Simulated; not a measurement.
# Ag2EuSi2, PBE: a self-consistent calculation at fixed positions

Program: an electronic-structure code (development build), plane waves with its own PAW datasets. The cell is strained, with displaced atoms. It was generated, and needn't be a real material.

## Input

Lengths are in Å, energies in eV and positions fractional. Keys for the starting density, mixing and convergence are left out.

```yaml
crystal:
  lattice:
    - [-0.000489, 4.226757, -0.001593]
    - [4.215242, -0.000489, -0.004109]
    - [2.112866, 2.115262, -5.635454]
  atoms:
    - { symbol: Ag, position: [0.726103, 0.258313, 0.504192] }
    - { symbol: Ag, position: [0.286697, 0.760866, 0.497331] }
    - { symbol: Eu, position: [0.021677, 0.002653, 0.986803] }
    - { symbol: Si, position: [0.350422, 0.35718, 0.248773] }
    - { symbol: Si, position: [0.632849, 0.619824, 0.750414] }
kpoints:
  mp_grid: { grid: [5, 5, 3], shift: [0.5, 0.5, 0.0] }
magnetization:
  spin_polarized: true
scf:
  occupations: { method: fermi_dirac }
hamiltonian:
  pseudopotentials: { kind: paw }
  xc: pbe
basis:
  ecutwfc: 420
```

## Result

- Free energy: -25220.4457 eV per cell, -5044.0891 eV per atom (its zero depends on the PAW datasets)
- Energy extrapolated to zero smearing: -25220.3852 eV per cell
- Valence electrons: 63
- k-points at the start of the run: 38
- Spin: collinear
- Total spin moment of the cell: about 6.8 μB

Electrons near each atom are the smooth valence density's integral over a sphere (radii in Å: Ag 1.40, Eu 1.40, Si 1.40). The spheres may overlap, only waves up to 11 Å⁻¹ are summed, and the values aren't ionic charges. The spin moments are the program's own, from other spheres that don't overlap.

| Atom | Electrons | Spin moment, μB |
|---|---|---|
| Ag 1 | 18.31 | -0.01 |
| Ag 2 | 18.31 | -0.01 |
| Eu 3 | 14.74 | 6.67 |
| Si 4 | 3.32 | -0.02 |
| Si 5 | 3.36 | -0.02 |

Long-wave Fourier components of the smooth valence density, as the integral over the cell of the density times exp(-iG·r), in electrons:

| h k l | d, Å | Re | Im |
|---|---|---|---|
| 0 0 1 | 5.633 | -19.4 | 1.33 |
| 1 0 1 | 3.958 | 13.8 | -1.04 |
| 1 0 0 | 3.956 | 3.69 | -1.52 |
| 0 1 1 | 3.950 | 9.38 | 0.55 |
| 0 1 0 | 3.945 | 9.46 | -0.40 |
| 1 -1 0 | 2.985 | -13.1 | -1.69 |
| 1 1 1 | 2.984 | -13.0 | 2.21 |
| 0 0 2 | 2.816 | 31.2 | 1.28 |
| 1 0 2 | 2.808 | 6.63 | 0.51 |
| 0 1 2 | 2.807 | 9.28 | 1.50 |
| 1 0 -1 | 2.806 | 15.2 | -2.09 |
| 0 1 -1 | 2.801 | 9.55 | -0.77 |
| 1 1 2 | 2.639 | 31.0 | -2.34 |
| 1 -1 -1 | 2.639 | 30.5 | -1.16 |

This state isn't known to be the ground state.
